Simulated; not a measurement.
# ZrRb2Cl6, LDA: a self-consistent calculation at fixed positions

Program: an electronic-structure code (development build), plane waves with its own PAW datasets. The cell is strained, with displaced atoms. It was generated, and needn't be a real material.

## Input

Lengths are in Å, energies in eV and positions fractional. Keys for the starting density, mixing and convergence are left out.

```yaml
crystal:
  lattice:
    - [-0.077695, 5.237131, 5.200633]
    - [5.010095, 0.037289, 5.085649]
    - [5.054332, 5.166384, -0.006949]
  atoms:
    - { symbol: Zr, position: [0.996536, 0.979121, 0.016599] }
    - { symbol: Rb, position: [0.266811, 0.248723, 0.227948] }
    - { symbol: Rb, position: [0.76373, 0.756471, 0.723829] }
    - { symbol: Cl, position: [0.764521, 0.212142, 0.239486] }
    - { symbol: Cl, position: [0.276116, 0.72735, 0.236708] }
    - { symbol: Cl, position: [0.232853, 0.773382, 0.769109] }
    - { symbol: Cl, position: [0.746159, 0.248723, 0.766956] }
    - { symbol: Cl, position: [0.239422, 0.233179, 0.770055] }
    - { symbol: Cl, position: [0.792787, 0.763055, 0.205705] }
kpoints:
  mp_grid: { grid: [3, 3, 3], shift: [0.5, 0.5, 0.5] }
magnetization:
  spin_polarized: false
scf:
  occupations: { method: fermi_dirac }
  lower_state_search: "off"
hamiltonian:
  pseudopotentials: { kind: paw }
  xc: lda
basis:
  ecutwfc: 420
```

## Result

- Free energy: -16699.9776 eV per cell, -1855.5531 eV per atom (its zero depends on the PAW datasets)
- Energy extrapolated to zero smearing: -16699.9776 eV per cell
- Valence electrons: 72
- k-points at the start of the run: 14
- Spin: not polarised

Electrons near each atom are the smooth valence density's integral over a sphere (radii in Å: Zr 1.40, Rb 1.40, Cl 1.28). The spheres may overlap, only waves up to 11 Å⁻¹ are summed, and the values aren't ionic charges.

| Atom | Electrons |
|---|---|
| Zr 1 | 10.36 |
| Rb 2 | 7.42 |
| Rb 3 | 7.42 |
| Cl 4 | 6.27 |
| Cl 5 | 6.17 |
| Cl 6 | 6.28 |
| Cl 7 | 6.18 |
| Cl 8 | 6.19 |
| Cl 9 | 6.36 |

Long-wave Fourier components of the smooth valence density, as the integral over the cell of the density times exp(-iG·r), in electrons:

| h k l | d, Å | Re | Im |
|---|---|---|---|
| 1 0 0 | 6.028 | 11.5 | -0.02 |
| 0 0 1 | 5.920 | 13.9 | -0.74 |
| 1 1 1 | 5.907 | 13.2 | 0.40 |
| 0 1 0 | 5.851 | 12.3 | 1.16 |
| 1 0 1 | 5.182 | 6.96 | -1.05 |
| 1 1 0 | 5.145 | 7.43 | 4.48 |
| 0 1 1 | 5.070 | 7.36 | -0.05 |
| 2 1 1 | 3.690 | 8.79 | 1.94 |
| 1 0 -1 | 3.655 | 8.92 | -0.99 |
| 1 -1 0 | 3.635 | 8.87 | -0.99 |
| 0 1 -1 | 3.614 | 8.46 | 0.37 |
| 1 1 2 | 3.613 | 8.62 | 2.25 |
| 1 2 1 | 3.569 | 8.92 | 1.53 |
| 2 0 1 | 3.147 | 8.93 | -0.60 |

This state isn't known to be the ground state.
